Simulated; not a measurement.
# Hg, HSE06: a self-consistent calculation at fixed positions

Program: an electronic-structure code (development build), plane waves with its own PAW datasets. The cell is a known structure type with other elements put in, then strained and with its atoms displaced. It was generated, and needn't be a real material.

## Input

Lengths are in Å, energies in eV and positions fractional. Keys for the starting density, mixing and convergence are left out.

```yaml
crystal:
  lattice:
    - [-2.163139, 2.18502, 2.166739]
    - [2.201369, -2.13601, 2.155958]
    - [2.151975, 2.124845, -2.117729]
  atoms:
    - { symbol: Hg, position: [0.990444, 0.913642, 0.014549] }
kpoints:
  mp_grid: { grid: [4, 4, 4], shift: [0, 0, 0] }
magnetization:
  spin_polarized: false
scf:
  occupations: { method: fermi_dirac, width: 0.014 }
hamiltonian:
  pseudopotentials: { kind: paw }
  xc: hse06
basis:
  ecutwfc: 420
```

## Result

The hybrid ran on the mesh above. Its free energy and density were then corrected to a 6×6×6 mesh, by adding the change that a PBE run showed between the two meshes.

- Free energy: -13816.6319 eV per cell, -13816.6319 eV per atom (its zero depends on the PAW datasets)
- Valence electrons: 20
- k-points at the start of the run: 36
- Spin: not polarised

Electrons near each atom are the smooth valence density's integral over a sphere (radii in Å: Hg 1.40). The spheres may overlap, only waves up to 11 Å⁻¹ are summed, and the values aren't ionic charges.

| Atom | Electrons |
|---|---|
| Hg 1 | 18.48 |

Long-wave Fourier components of the smooth valence density, as its integral over the cell times exp(-iG·r), in electrons:

| h k l | d, Å | Re | Im |
|---|---|---|---|
| 0 1 0 | 3.094 | 11.0 | 6.65 |
| 1 0 0 | 3.087 | 12.8 | 0.77 |
| 1 -1 0 | 3.071 | 11.3 | -5.94 |
| 0 0 1 | 3.054 | 12.7 | -1.16 |
| 1 0 -1 | 3.040 | 12.6 | 1.92 |
| 0 1 -1 | 3.017 | 10.2 | 7.48 |
| 1 -1 -1 | 2.176 | 8.21 | -3.39 |
| 1 1 -1 | 2.161 | 6.75 | 5.62 |
| 1 -1 1 | 2.155 | 7.34 | -4.75 |
| 1 1 0 | 1.788 | 5.30 | 3.65 |
| 0 1 1 | 1.786 | 5.77 | 2.80 |
| 1 -2 0 | 1.779 | 3.31 | -5.44 |
| 1 0 1 | 1.778 | 6.36 | -0.20 |
| 2 -1 0 | 1.774 | 5.78 | -2.60 |

This state isn't known to be the ground state.
